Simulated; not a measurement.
# S2C8Mn2, BLYP: a self-consistent calculation at fixed positions

Program: an electronic-structure code (development build), plane waves with its own PAW datasets. The cell is a known structure type with other elements put in, at an estimated volume. It was generated, and needn't be a real material.

## Input

Lengths are in Å, energies in eV and positions fractional. Keys for the starting density, mixing and convergence are left out.

```yaml
crystal:
  lattice:
    - [2.601592, 3.974257, 0.0]
    - [2.601592, -3.974257, 0.0]
    - [0.0, 0.0, -6.765029]
  atoms:
    - { symbol: S, position: [0.35, 0.65, 0.75] }
    - { symbol: S, position: [0.65, 0.35, 0.25] }
    - { symbol: C, position: [0.25, 0.75, 0.942] }
    - { symbol: C, position: [0.75, 0.25, 0.442] }
    - { symbol: C, position: [0.75, 0.25, 0.058] }
    - { symbol: C, position: [0.25, 0.75, 0.558] }
    - { symbol: Mn, position: [0.0, 0.0, 0.0] }
    - { symbol: Mn, position: [0.0, 0.0, 0.5] }
    - { symbol: C, position: [0.719, 0.781, 0.75] }
    - { symbol: C, position: [0.281, 0.219, 0.25] }
    - { symbol: C, position: [0.781, 0.719, 0.25] }
    - { symbol: C, position: [0.219, 0.281, 0.75] }
kpoints:
  mp_grid: { grid: [4, 4, 3], shift: [0.5, 0.5, 0.5] }
magnetization:
  spin_polarized: false
scf:
  occupations: { method: fermi_dirac }
  lower_state_search: "off"
hamiltonian:
  pseudopotentials: { kind: paw }
  xc: blyp
basis:
  ecutwfc: 420
```

## Result

- Free energy: -11610.2985 eV per cell, -967.5249 eV per atom (its zero depends on the PAW datasets)
- Energy extrapolated to zero smearing: -11610.1151 eV per cell
- Valence electrons: 74
- k-points at the start of the run: 12
- Spin: not polarised

Electrons near each atom are the smooth valence density's integral over a sphere (radii in Å: S 1.32, C 1.06, Mn 1.40). The spheres may overlap, only waves up to 11 Å⁻¹ are summed, and the values aren't ionic charges.

| Atom | Electrons |
|---|---|
| S 1 | 8.01 |
| S 2 | 8.01 |
| C 3 | 3.98 |
| C 4 | 3.98 |
| C 5 | 3.98 |
| C 6 | 3.98 |
| Mn 7 | 14.91 |
| Mn 8 | 14.91 |
| C 9 | 3.89 |
| C 10 | 3.89 |
| C 11 | 3.89 |
| C 12 | 3.89 |

Long-wave Fourier components of the smooth valence density, as its integral over the cell times exp(-iG·r), in electrons:

| h k l | d, Å | Re | Im |
|---|---|---|---|
| 0 1 0 | 4.353 | 20.2 | 0.00 |
| 1 0 0 | 4.353 | 20.2 | 0.00 |
| 1 -1 0 | 3.974 | 20.8 | 0.00 |
| 0 1 1 | 3.661 | -9.19 | 0.00 |
| 0 1 -1 | 3.661 | 9.19 | 0.00 |
| 1 0 1 | 3.661 | 9.19 | 0.00 |
| 1 0 -1 | 3.661 | -9.19 | 0.00 |
| 1 -1 1 | 3.427 | -9.61 | 0.00 |
| 1 -1 -1 | 3.427 | 9.61 | 0.00 |
| 0 0 2 | 3.382 | 13.6 | 0.00 |
| 0 1 2 | 2.671 | 21.5 | 0.00 |
| 0 1 -2 | 2.671 | 21.5 | 0.00 |
| 1 0 2 | 2.671 | 21.5 | 0.00 |
| 1 0 -2 | 2.671 | 21.5 | 0.00 |

This state isn't known to be the ground state.
